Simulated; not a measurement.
# Nd2Sb3PbCu2, a composed functional +U: a self-consistent calculation at fixed positions

Program: an electronic-structure code (development build), plane waves with its own PAW datasets. The cell is a crystal's, with a point defect. It was generated, and needn't be a real material.

## Input

Lengths are in Å, energies in eV and positions fractional. Keys for the starting density, mixing and convergence are left out.

```yaml
crystal:
  lattice:
    - [4.355378, -0.077851, 0.007741]
    - [-0.077851, 4.356791, -0.009734]
    - [0.018167, -0.022845, 10.064065]
  atoms:
    - { symbol: Nd, position: [0.245294, 0.222075, 0.234903] }
    - { symbol: Nd, position: [0.730636, 0.730458, 0.755862] }
    - { symbol: Sb, position: [0.244166, 0.265096, 0.658348] }
    - { symbol: Sb, position: [0.747743, 0.739676, 0.352949] }
    - { symbol: Pb, position: [0.770888, 0.274627, 0.493213] }
    - { symbol: Sb, position: [0.275483, 0.745123, 0.501772] }
    - { symbol: Cu, position: [0.764256, 0.235259, 0.007588] }
    - { symbol: Cu, position: [0.252253, 0.749313, 0.005559] }
kpoints:
  mp_grid: { grid: [4, 4, 2], shift: [0.0, 0.0, 0.0] }
magnetization:
  spin_polarized: false
scf:
  occupations: { method: fermi_dirac }
hamiltonian:
  pseudopotentials: { kind: paw }
  xc: { exchange: r2scan, correlation: pbe }
  hubbard:
    projectors: all-electron-ortho-atomic
    sites:
      - { species: Cu, l: d, u_eff: 5.22 }
      - { species: Nd, l: f, u_eff: 2.38 }
basis:
  ecutwfc: 500
```

## Result

- Free energy: -59349.0737 eV per cell, -7418.6342 eV per atom (its zero depends on the PAW datasets)
- Energy extrapolated to zero smearing: -59348.9432 eV per cell
- Valence electrons: 125
- k-points at the start of the run: 20
- Spin: not polarised

Electrons near each atom are the smooth valence density's integral over a sphere (radii in Å: Nd 1.40, Sb 1.40, Pb 1.40, Cu 1.40). The spheres may overlap, only waves up to 11 Å⁻¹ are summed, and the values aren't ionic charges.

| Atom | Electrons |
|---|---|
| Nd 1 | 11.60 |
| Nd 2 | 11.59 |
| Sb 3 | 13.50 |
| Sb 4 | 13.63 |
| Pb 5 | 12.62 |
| Sb 6 | 13.64 |
| Cu 7 | 18.21 |
| Cu 8 | 18.21 |

Eigenvalues of the Hubbard occupation matrices (for one spin):

- Nd 1 4f: 0.00 0.00 0.01 0.01 0.01 0.76 0.96
- Nd 2 4f: 0.00 0.00 0.01 0.01 0.01 0.75 0.96
- Cu 7 3d: 0.99 0.99 0.99 0.99 0.99
- Cu 8 3d: 0.99 0.99 0.99 0.99 0.99

Long-wave Fourier components of the smooth valence density, as its integral over the cell times exp(-iG·r), in electrons:

| h k l | d, Å | Re | Im |
|---|---|---|---|
| 0 0 1 | 10.064 | -4.71 | -1.30 |
| 0 0 2 | 5.032 | 28.6 | -2.81 |
| 0 1 0 | 4.355 | -1.78 | 1.56 |
| 1 0 0 | 4.353 | 0.15 | -1.35 |
| 0 1 -1 | 4.003 | 4.57 | 0.48 |
| 1 0 1 | 4.000 | 2.71 | -0.99 |
| 1 0 -1 | 3.990 | 0.43 | 1.05 |
| 0 1 1 | 3.990 | 4.12 | -5.40 |
| 0 0 3 | 3.355 | 28.4 | -6.83 |
| 0 1 -2 | 3.300 | 19.1 | 2.92 |
| 1 0 2 | 3.298 | -18.9 | -0.68 |
| 1 0 -2 | 3.287 | 21.4 | 0.31 |
| 0 1 2 | 3.286 | -19.0 | 2.41 |
| 1 -1 0 | 3.135 | -14.3 | 4.28 |

A later search on this cell and these settings reached a lower state, so the state above isn't the ground state.
